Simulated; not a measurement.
# Os3Hg, a composed functional: a self-consistent calculation at fixed positions

Program: an electronic-structure code (development build), plane waves with its own PAW datasets. The cell is a known structure type with other elements put in, at an estimated volume. It was generated, and needn't be a real material.

## Input

Lengths are in Å, energies in eV and positions fractional. Keys for the starting density, mixing and convergence are left out.

```yaml
crystal:
  lattice:
    - [4.08186396, 0.0, 0.0]
    - [0.0, 4.08186396, 0.0]
    - [0.0, 0.0, 4.08186396]
  atoms:
    - { symbol: Os, position: [0.0, 0.5, 0.5], spin: 2.0 }
    - { symbol: Os, position: [0.5, 0.0, 0.5], spin: 2.0 }
    - { symbol: Os, position: [0.5, 0.5, 0.0], spin: 2.0 }
    - { symbol: Hg, position: [0.0, 0.0, 0.0] }
kpoints:
  mp_grid: { grid: [5, 5, 5], shift: [0, 0, 0] }
magnetization:
  spin_polarized: true
scf:
  occupations: { method: fermi_dirac, width: 0.061 }
hamiltonian:
  pseudopotentials: { kind: paw }
  xc:
    exchange: hjs_pbesol
    correlation: pbesol
    exx: { coeff: 0.339, omega: 0.293 }
basis:
  ecutwfc: 420
```

## Result

- Free energy: -47616.6520 eV per cell, -11904.1630 eV per atom (its zero depends on the PAW datasets)
- Energy extrapolated to zero smearing: -47616.6379 eV per cell
- Valence electrons: 68
- k-points at the start of the run: 10
- Spin: collinear
- Total spin moment of the cell: about 4.6 μB

Electrons near each atom are the smooth valence density's integral over a sphere (radii in Å: Os 1.40, Hg 1.40). The spheres may overlap, only waves up to 11 Å⁻¹ are summed, and the values aren't ionic charges. The spin moments are the program's own, from other spheres that don't overlap.

| Atom | Electrons | Spin moment, μB |
|---|---|---|
| Os 1 | 14.62 | 1.48 |
| Os 2 | 14.62 | 1.48 |
| Os 3 | 14.62 | 1.48 |
| Hg 4 | 18.86 | 0.03 |

Long-wave Fourier components of the smooth valence density, as its integral over the cell times exp(-iG·r), in electrons:

| h k l | d, Å | Re | Im |
|---|---|---|---|
| 0 0 1 | 4.082 | 3.69 | 0.00 |
| 0 1 0 | 4.082 | 3.69 | 0.00 |
| 1 0 0 | 4.082 | 3.69 | 0.00 |
| 0 1 1 | 2.886 | 3.41 | 0.00 |
| 0 1 -1 | 2.886 | 3.41 | 0.00 |
| 1 0 1 | 2.886 | 3.41 | 0.00 |
| 1 0 -1 | 2.886 | 3.41 | 0.00 |
| 1 1 0 | 2.886 | 3.41 | 0.00 |
| 1 -1 0 | 2.886 | 3.41 | 0.00 |
| 1 1 1 | 2.357 | 29.7 | 0.00 |
| 1 1 -1 | 2.357 | 29.7 | 0.00 |
| 1 -1 1 | 2.357 | 29.7 | 0.00 |
| 1 -1 -1 | 2.357 | 29.7 | 0.00 |
| 0 0 2 | 2.041 | 23.7 | 0.00 |

This state isn't known to be the ground state.
